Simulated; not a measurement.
# Sb3Au, LDA: a self-consistent calculation at fixed positions

Program: an electronic-structure code (development build), plane waves with its own PAW datasets. The cell is strained, with displaced atoms. It was generated, and needn't be a real material.

## Input

Lengths are in Å, energies in eV and positions fractional. Keys for the starting density, mixing and convergence are left out.

```yaml
crystal:
  lattice:
    - [-3.08693, 3.154432, 2.95086]
    - [3.152009, -3.113823, 2.975331]
    - [3.081986, 3.108879, -2.910252]
  atoms:
    - { symbol: Sb, position: [0.995919, 0.484111, 0.56058] }
    - { symbol: Sb, position: [0.528784, 0.022315, 0.504399] }
    - { symbol: Sb, position: [0.557249, 0.469565, 0.025889] }
    - { symbol: Au, position: [0.060848, 0.988268, 0.997432] }
kpoints:
  mp_grid: { grid: [4, 4, 4], shift: [0.5, 0.5, 0.5] }
magnetization:
  spin_polarized: false
scf:
  occupations: { method: fermi_dirac }
  lower_state_search: "off"
hamiltonian:
  pseudopotentials: { kind: paw }
  xc: lda
basis:
  ecutwfc: 420
```

## Result

- Free energy: -31871.3316 eV per cell, -7967.8329 eV per atom (its zero depends on the PAW datasets)
- Energy extrapolated to zero smearing: -31871.2959 eV per cell
- Valence electrons: 64
- k-points at the start of the run: 32
- Spin: not polarised

Electrons near each atom are the smooth valence density's integral over a sphere (radii in Å: Sb 1.40, Au 1.40). The spheres may overlap, only waves up to 11 Å⁻¹ are summed, and the values aren't ionic charges.

| Atom | Electrons |
|---|---|
| Sb 1 | 13.12 |
| Sb 2 | 13.10 |
| Sb 3 | 12.98 |
| Au 4 | 17.74 |

Long-wave Fourier components of the smooth valence density, as its integral over the cell times exp(-iG·r), in electrons:

| h k l | d, Å | Re | Im |
|---|---|---|---|
| 1 -1 0 | 4.422 | 0.45 | -11.3 |
| 0 0 1 | 4.414 | 4.27 | 2.95 |
| 0 1 0 | 4.341 | 3.76 | -3.74 |
| 1 0 0 | 4.333 | 3.46 | 0.71 |
| 0 1 -1 | 4.276 | 3.12 | 3.39 |
| 1 0 -1 | 4.249 | 3.47 | -9.64 |
| 1 -1 1 | 3.131 | 35.2 | -15.8 |
| 1 -1 -1 | 3.116 | 37.0 | -6.34 |
| 1 1 -1 | 2.962 | 35.7 | -2.06 |
| 1 0 1 | 2.550 | 2.94 | 1.28 |
| 0 1 1 | 2.547 | 2.07 | -0.11 |
| 1 -2 0 | 2.539 | 2.85 | -2.00 |
| 2 -1 0 | 2.534 | 1.75 | -2.69 |
| 1 -2 1 | 2.529 | 4.98 | 5.67 |

This state isn't known to be the ground state.
